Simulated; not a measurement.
# Li2CuO2, a composed functional: a self-consistent calculation at fixed positions

Program: an electronic-structure code (development build), plane waves with its own PAW datasets. The cell matches entry 1006072 of the Crystallography Open Database, at 1.028 times its volume per atom.

## Input

Lengths are in Å, energies in eV and positions fractional. Keys for the starting density, mixing and convergence are left out.

```yaml
crystal:
  lattice:
    - [-1.84445113, 1.44358049, 4.73286379]
    - [1.84445113, -1.44358049, 4.73286379]
    - [1.84445113, 1.44358049, -4.73286379]
  atoms:
    - { symbol: Li, position: [0.2869, 0.7869, 0.5] }
    - { symbol: Li, position: [0.7131, 0.2131, 0.5] }
    - { symbol: Cu, position: [0.0, 0.5, 0.5] }
    - { symbol: O, position: [0.3577, 0.3577, 0.0] }
    - { symbol: O, position: [0.6423, 0.6423, 0.0] }
kpoints:
  mp_grid: { grid: [6, 5, 8], shift: [0.5, 0.0, 0.5] }
magnetization:
  spin_polarized: false
scf:
  occupations: { method: fermi_dirac }
hamiltonian:
  pseudopotentials: { kind: paw }
  xc: { exchange: { rpbe: 0.31, b88: 0.69 }, correlation: lda }
basis:
  ecutwfc: 420
```

## Result

- Free energy: -8235.9408 eV per cell, -1647.1882 eV per atom (its zero depends on the PAW datasets)
- Energy extrapolated to zero smearing: -8235.8931 eV per cell
- Valence electrons: 37
- k-points at the start of the run: 120
- Spin: not polarised

Electrons near each atom are the smooth valence density's integral over a sphere (radii in Å: Li 1.40, Cu 1.40, O 0.95). The spheres may overlap, only waves up to 11 Å⁻¹ are summed, and the values aren't ionic charges.

| Atom | Electrons |
|---|---|
| Li 1 | 3.69 |
| Li 2 | 3.69 |
| Cu 3 | 18.96 |
| O 4 | 5.72 |
| O 5 | 5.72 |

Long-wave Fourier components of the smooth valence density, as its integral over the cell times exp(-iG·r), in electrons:

| h k l | d, Å | Re | Im |
|---|---|---|---|
| 1 1 -1 | 4.733 | 10.2 | 0.00 |
| 0 1 0 | 3.437 | -20.6 | 0.00 |
| 1 0 -1 | 3.437 | -20.6 | 0.00 |
| 0 1 -1 | 2.762 | 7.71 | 0.00 |
| 1 0 0 | 2.762 | 7.71 | 0.00 |
| 1 2 -1 | 2.398 | -8.21 | 0.00 |
| 2 1 -2 | 2.398 | -8.21 | 0.00 |
| 2 2 -2 | 2.366 | 8.10 | 0.00 |
| 0 0 1 | 2.274 | -8.62 | 0.00 |
| 1 -1 0 | 2.274 | -8.62 | 0.00 |
| 1 2 -2 | 2.130 | 20.1 | 0.00 |
| 2 1 -1 | 2.130 | 20.1 | 0.00 |
| 0 2 -1 | 2.049 | -10.3 | 0.00 |
| 1 1 0 | 2.049 | -10.3 | 0.00 |

This state isn't known to be the ground state.
